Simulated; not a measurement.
# AsNa3, a composed functional: a self-consistent calculation at fixed positions

Program: an electronic-structure code (development build), plane waves with its own PAW datasets. The cell is strained, with displaced atoms. It was generated, and needn't be a real material.

## Input

Lengths are in Å, energies in eV and positions fractional. Keys for the starting density, mixing and convergence are left out.

```yaml
crystal:
  lattice:
    - [-0.024695, 3.606181, 3.375381]
    - [3.587779, -0.093301, 3.443987]
    - [3.443838, 3.530845, 0.05064]
  atoms:
    - { symbol: As, position: [0.990373, 0.01619, 0.996167] }
    - { symbol: Na, position: [0.502852, 0.496252, 0.527572] }
    - { symbol: Na, position: [0.244413, 0.245643, 0.251651] }
    - { symbol: Na, position: [0.735995, 0.749269, 0.783092] }
kpoints:
  mp_grid: { grid: [5, 4, 5], shift: [0.5, 0.5, 0.5] }
magnetization:
  spin_polarized: false
scf:
  occupations: { method: fermi_dirac }
  lower_state_search: "off"
hamiltonian:
  pseudopotentials: { kind: paw }
  xc: { exchange: rpw86, correlation: lda }
basis:
  ecutwfc: 420
```

## Result

- Free energy: -9448.0232 eV per cell, -2362.0058 eV per atom (its zero depends on the PAW datasets)
- Energy extrapolated to zero smearing: -9448.0230 eV per cell
- Valence electrons: 42
- k-points at the start of the run: 50
- Spin: not polarised

Electrons near each atom are the smooth valence density's integral over a sphere (radii in Å: As 1.40, Na 1.40). The spheres may overlap, only waves up to 11 Å⁻¹ are summed, and the values aren't ionic charges.

| Atom | Electrons |
|---|---|
| As 1 | 14.07 |
| Na 2 | 8.25 |
| Na 3 | 8.35 |
| Na 4 | 8.35 |

Long-wave Fourier components of the smooth valence density, as the integral over the cell of the density times exp(-iG·r), in electrons:

| h k l | d, Å | Re | Im |
|---|---|---|---|
| 0 1 0 | 4.163 | 4.97 | -1.43 |
| 1 0 0 | 4.052 | 4.35 | 0.85 |
| 1 1 1 | 4.026 | 3.60 | 1.06 |
| 0 0 1 | 3.945 | 6.18 | 1.40 |
| 1 0 1 | 3.612 | 4.12 | 0.28 |
| 0 1 1 | 3.524 | 4.16 | -0.61 |
| 1 1 0 | 3.383 | 3.96 | -1.49 |
| 1 -1 0 | 2.584 | 27.5 | 1.75 |
| 1 2 1 | 2.483 | 26.8 | -2.09 |
| 0 1 -1 | 2.474 | 26.6 | 1.62 |
| 1 1 2 | 2.465 | 26.2 | -3.65 |
| 2 1 1 | 2.464 | 26.7 | -0.39 |
| 1 0 -1 | 2.400 | 26.0 | 3.25 |
| 1 -1 1 | 2.198 | 2.72 | 2.60 |

This state isn't known to be the ground state.
